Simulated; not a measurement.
# P2Nb2Sr, r2SCAN: a self-consistent calculation at fixed positions

Program: an electronic-structure code (development build), plane waves with its own PAW datasets. The cell is a known structure type with other elements put in, at an estimated volume. It was generated, and needn't be a real material.

## Input

Lengths are in Å, energies in eV and positions fractional. Keys for the starting density, mixing and convergence are left out.

```yaml
crystal:
  lattice:
    - [0.0, 4.281117, 0.0]
    - [4.281117, 0.0, 0.0]
    - [2.140559, 2.140559, -4.905468]
  atoms:
    - { symbol: P, position: [0.386, 0.386, 0.228] }
    - { symbol: P, position: [0.614, 0.614, 0.772] }
    - { symbol: Nb, position: [0.75, 0.25, 0.5], spin: 1.0 }
    - { symbol: Nb, position: [0.25, 0.75, 0.5], spin: 1.0 }
    - { symbol: Sr, position: [0.0, 0.0, 0.0] }
kpoints:
  mp_grid: { grid: [5, 5, 4], shift: [0.0, 0.0, 0.0] }
magnetization:
  spin_polarized: true
scf:
  occupations: { method: fermi_dirac }
hamiltonian:
  pseudopotentials: { kind: paw }
  xc: r2scan
basis:
  ecutwfc: 500
```

## Result

- Free energy: -14204.0249 eV per cell, -2840.8050 eV per atom (its zero depends on the PAW datasets)
- Energy extrapolated to zero smearing: -14203.9893 eV per cell
- Valence electrons: 46
- k-points at the start of the run: 33
- Spin: collinear, with every site's spin moment under 0.01 μB

Electrons near each atom are the smooth valence density's integral over a sphere (radii in Å: P 1.39, Nb 1.40, Sr 1.40). The spheres may overlap, only waves up to 11 Å⁻¹ are summed, and the values aren't ionic charges.

| Atom | Electrons |
|---|---|
| P 1 | 5.09 |
| P 2 | 5.09 |
| Nb 3 | 11.58 |
| Nb 4 | 11.58 |
| Sr 5 | 8.21 |

Long-wave Fourier components of the smooth valence density, as its integral over the cell times exp(-iG·r), in electrons:

| h k l | d, Å | Re | Im |
|---|---|---|---|
| 0 0 1 | 4.905 | -11.9 | 0.00 |
| 0 1 1 | 3.924 | 1.88 | 0.00 |
| 1 0 1 | 3.924 | 1.88 | 0.00 |
| 0 1 0 | 3.924 | 1.88 | 0.00 |
| 1 0 0 | 3.924 | 1.88 | 0.00 |
| 1 1 1 | 3.027 | -5.43 | 0.00 |
| 1 -1 0 | 3.027 | -5.43 | 0.00 |
| 0 1 2 | 2.599 | 5.25 | 0.00 |
| 0 1 -1 | 2.599 | 5.25 | 0.00 |
| 1 0 2 | 2.599 | 5.25 | 0.00 |
| 1 0 -1 | 2.599 | 5.25 | 0.00 |
| 1 1 0 | 2.576 | 15.3 | 0.00 |
| 1 1 2 | 2.576 | 15.3 | 0.00 |
| 1 -1 1 | 2.576 | 15.3 | 0.00 |

This state isn't known to be the ground state.
